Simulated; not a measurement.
# YbGe2Sn2Pr2O2I2, PBE: a self-consistent calculation at fixed positions

Program: an electronic-structure code (development build), plane waves with its own PAW datasets. The cell is a stack of two films. It was generated, and needn't be a real material.

## Input

Lengths are in Å, energies in eV and positions fractional. Keys for the starting density, mixing and convergence are left out.

```yaml
crystal:
  lattice:
    - [9.096015, -0.014016, -0.14286]
    - [0.574696, 4.263216, -0.004734]
    - [-0.136655, 0.008964, 8.651921]
  atoms:
    - { symbol: Yb, position: [0.630461, 0.39957, 0.192695] }
    - { symbol: Ge, position: [0.882863, 0.759944, 0.237077] }
    - { symbol: Ge, position: [0.338046, 0.030966, 0.181838] }
    - { symbol: Sn, position: [0.188958, 0.597269, 0.065779] }
    - { symbol: Sn, position: [0.042162, 0.187303, 0.338044] }
    - { symbol: Pr, position: [0.572314, 0.054947, 0.832475] }
    - { symbol: Pr, position: [0.310393, 0.539509, 0.594398] }
    - { symbol: O, position: [0.451973, 0.044409, 0.576563] }
    - { symbol: O, position: [0.453956, 0.545729, 0.828019] }
    - { symbol: I, position: [0.126864, 0.066235, 0.833768] }
    - { symbol: I, position: [0.777472, 0.520168, 0.585349] }
kpoints:
  mp_grid: { grid: [2, 4, 2], shift: [0.5, 0.0, 0.5] }
magnetization:
  spin_polarized: false
scf:
  occupations: { method: cold, width: 0.0964 }
  lower_state_search: "off"
hamiltonian:
  pseudopotentials: { kind: paw }
  xc: pbe
basis:
  ecutwfc: 420
```

## Result

- Free energy: -64466.8925 eV per cell, -5860.6266 eV per atom (its zero depends on the PAW datasets)
- Energy extrapolated to zero smearing: -64466.8549 eV per cell
- Valence electrons: 152
- k-points at the start of the run: 8
- Spin: not polarised

Electrons near each atom are the smooth valence density's integral over a sphere (radii in Å: Yb 1.40, Ge 1.40, Sn 1.40, Pr 1.40, O 0.95, I 1.40). The spheres may overlap, only waves up to 11 Å⁻¹ are summed, and the values aren't ionic charges.

| Atom | Electrons |
|---|---|
| Yb 1 | 21.94 |
| Ge 2 | 12.81 |
| Ge 3 | 12.80 |
| Sn 4 | 12.22 |
| Sn 5 | 12.20 |
| Pr 6 | 10.39 |
| Pr 7 | 10.33 |
| O 8 | 5.52 |
| O 9 | 5.59 |
| I 10 | 15.13 |
| I 11 | 15.06 |

Long-wave Fourier components of the smooth valence density, as its integral over the cell times exp(-iG·r), in electrons:

| h k l | d, Å | Re | Im |
|---|---|---|---|
| 1 0 0 | 9.013 | -7.24 | -6.03 |
| 0 0 1 | 8.649 | 7.58 | -16.6 |
| 1 0 -1 | 6.341 | -16.8 | -5.38 |
| 1 0 1 | 6.144 | 6.22 | -22.4 |
| 2 0 0 | 4.506 | -8.49 | -13.9 |
| 0 0 2 | 4.324 | -32.3 | -22.6 |
| 0 1 0 | 4.264 | -9.26 | -10.2 |
| 1 1 0 | 4.068 | 7.19 | -15.2 |
| 2 0 -1 | 4.049 | -0.70 | -24.8 |
| 1 0 -2 | 3.948 | -5.00 | -30.4 |
| 2 0 1 | 3.946 | 3.95 | -22.6 |
| 1 0 2 | 3.852 | 10.3 | 8.89 |
| 0 1 1 | 3.828 | 5.82 | 8.41 |
| 0 1 -1 | 3.821 | 11.1 | -5.47 |

This state isn't known to be the ground state.
